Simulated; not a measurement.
# Ag2As4Ce2, PBE: a self-consistent calculation at fixed positions

Program: an electronic-structure code (development build), plane waves with its own PAW datasets. The cell is strained, with displaced atoms. It was generated, and needn't be a real material.

## Input

Lengths are in Å, energies in eV and positions fractional. Keys for the starting density, mixing and convergence are left out.

```yaml
crystal:
  lattice:
    - [4.191906, -0.039186, -0.008082]
    - [-0.039186, 3.895029, -0.037362]
    - [-0.020863, -0.096448, 10.904495]
  atoms:
    - { symbol: Ag, position: [0.737103, 0.196465, 0.987917] }
    - { symbol: Ag, position: [0.246801, 0.777464, 0.995158] }
    - { symbol: As, position: [0.249277, 0.206231, 0.185482] }
    - { symbol: As, position: [0.772884, 0.737358, 0.80952] }
    - { symbol: Ce, position: [0.226801, 0.241093, 0.734776] }
    - { symbol: Ce, position: [0.805454, 0.733748, 0.272059] }
    - { symbol: As, position: [0.765074, 0.238929, 0.521558] }
    - { symbol: As, position: [0.23974, 0.77174, 0.5115] }
kpoints:
  mp_grid: { grid: [4, 5, 2], shift: [0.0, 0.0, 0.5] }
magnetization:
  spin_polarized: false
scf:
  occupations: { method: fermi_dirac }
  lower_state_search: "off"
hamiltonian:
  pseudopotentials: { kind: paw }
  xc: pbe
basis:
  ecutwfc: 420
```

## Result

- Free energy: -47762.2103 eV per cell, -5970.2763 eV per atom (its zero depends on the PAW datasets)
- Energy extrapolated to zero smearing: -47762.0039 eV per cell
- Valence electrons: 122
- k-points at the start of the run: 20
- Spin: not polarised

Electrons near each atom are the smooth valence density's integral over a sphere (radii in Å: Ag 1.40, As 1.40, Ce 1.40). The spheres may overlap, only waves up to 11 Å⁻¹ are summed, and the values aren't ionic charges.

| Atom | Electrons |
|---|---|
| Ag 1 | 18.12 |
| Ag 2 | 18.13 |
| As 3 | 14.14 |
| As 4 | 14.18 |
| Ce 5 | 9.39 |
| Ce 6 | 9.31 |
| As 7 | 13.92 |
| As 8 | 13.93 |

Long-wave Fourier components of the smooth valence density, as its integral over the cell times exp(-iG·r), in electrons:

| h k l | d, Å | Re | Im |
|---|---|---|---|
| 0 0 1 | 10.903 | 16.3 | 5.19 |
| 0 0 2 | 5.452 | 22.9 | -1.75 |
| 1 0 0 | 4.191 | 6.25 | -0.62 |
| 1 0 -1 | 3.918 | 7.86 | -0.94 |
| 1 0 1 | 3.907 | -12.9 | -0.21 |
| 0 1 0 | 3.894 | 11.8 | 0.85 |
| 0 1 -1 | 3.689 | 13.0 | 2.29 |
| 0 1 1 | 3.646 | -1.44 | -1.86 |
| 0 0 3 | 3.634 | -9.80 | 10.1 |
| 1 0 -2 | 3.329 | 14.4 | -1.32 |
| 1 0 2 | 3.316 | -20.2 | 0.35 |
| 0 1 -2 | 3.197 | 24.5 | 2.72 |
| 0 1 2 | 3.141 | -9.30 | -2.13 |
| 1 -1 0 | 2.881 | -16.2 | -5.86 |

This state isn't known to be the ground state.
